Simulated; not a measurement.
# Se4Sb2Tl2, r2SCAN: a self-consistent calculation at fixed positions

Program: an electronic-structure code (development build), plane waves with its own PAW datasets. The cell is strained, with displaced atoms. It was generated, and needn't be a real material.

## Input

Lengths are in Å, energies in eV and positions fractional. Keys for the starting density, mixing and convergence are left out.

```yaml
crystal:
  lattice:
    - [4.060734, -0.100465, 0.013617]
    - [-0.108156, 4.301146, -0.01313]
    - [0.039091, -0.035014, 11.471366]
  atoms:
    - { symbol: Se, position: [0.983748, 0.518308, 0.272123] }
    - { symbol: Se, position: [0.534408, 0.501929, 0.758671] }
    - { symbol: Se, position: [0.973276, 0.487205, 0.72493] }
    - { symbol: Se, position: [0.510946, 0.504937, 0.234748] }
    - { symbol: Sb, position: [0.023899, 0.992801, 0.004674] }
    - { symbol: Sb, position: [0.518889, 0.999408, 0.499322] }
    - { symbol: Tl, position: [0.500866, 0.526871, 0.009098] }
    - { symbol: Tl, position: [0.005615, 0.514363, 0.489418] }
kpoints:
  mp_grid: { grid: [5, 4, 2], shift: [0.5, 0.5, 0.5] }
magnetization:
  spin_polarized: false
scf:
  occupations: { method: fermi_dirac }
  lower_state_search: "off"
hamiltonian:
  pseudopotentials: { kind: paw }
  xc: r2scan
basis:
  ecutwfc: 500
```

## Result

- Free energy: -57816.9609 eV per cell, -7227.1201 eV per atom (its zero depends on the PAW datasets)
- Energy extrapolated to zero smearing: -57816.8735 eV per cell
- Valence electrons: 120
- k-points at the start of the run: 20
- Spin: not polarised

Electrons near each atom are the smooth valence density's integral over a sphere (radii in Å: Se 1.40, Sb 1.40, Tl 1.40). The spheres may overlap, only waves up to 11 Å⁻¹ are summed, and the values aren't ionic charges.

| Atom | Electrons |
|---|---|
| Se 1 | 15.89 |
| Se 2 | 16.11 |
| Se 3 | 16.13 |
| Se 4 | 15.86 |
| Sb 5 | 13.08 |
| Sb 6 | 13.10 |
| Tl 7 | 11.44 |
| Tl 8 | 11.50 |

Long-wave Fourier components of the smooth valence density, as the integral over the cell of the density times exp(-iG·r), in electrons:

| h k l | d, Å | Re | Im |
|---|---|---|---|
| 0 0 1 | 11.471 | -2.24 | -1.99 |
| 0 0 2 | 5.736 | -8.57 | -2.09 |
| 0 1 0 | 4.297 | -47.5 | 3.94 |
| 1 0 0 | 4.057 | 0.02 | 6.34 |
| 0 1 -1 | 4.032 | -0.94 | 0.49 |
| 0 1 1 | 4.016 | 4.71 | 1.80 |
| 1 0 1 | 3.833 | -4.31 | -3.02 |
| 0 0 3 | 3.824 | 5.11 | -4.24 |
| 1 0 -1 | 3.817 | 0.98 | -2.49 |
| 0 1 -2 | 3.449 | 50.2 | 0.88 |
| 0 1 2 | 3.429 | 49.0 | 2.33 |
| 1 0 2 | 3.322 | 0.68 | -4.88 |
| 1 0 -2 | 3.302 | 0.47 | -8.49 |
| 1 -1 0 | 3.026 | -0.12 | -5.90 |

This state isn't known to be the ground state.
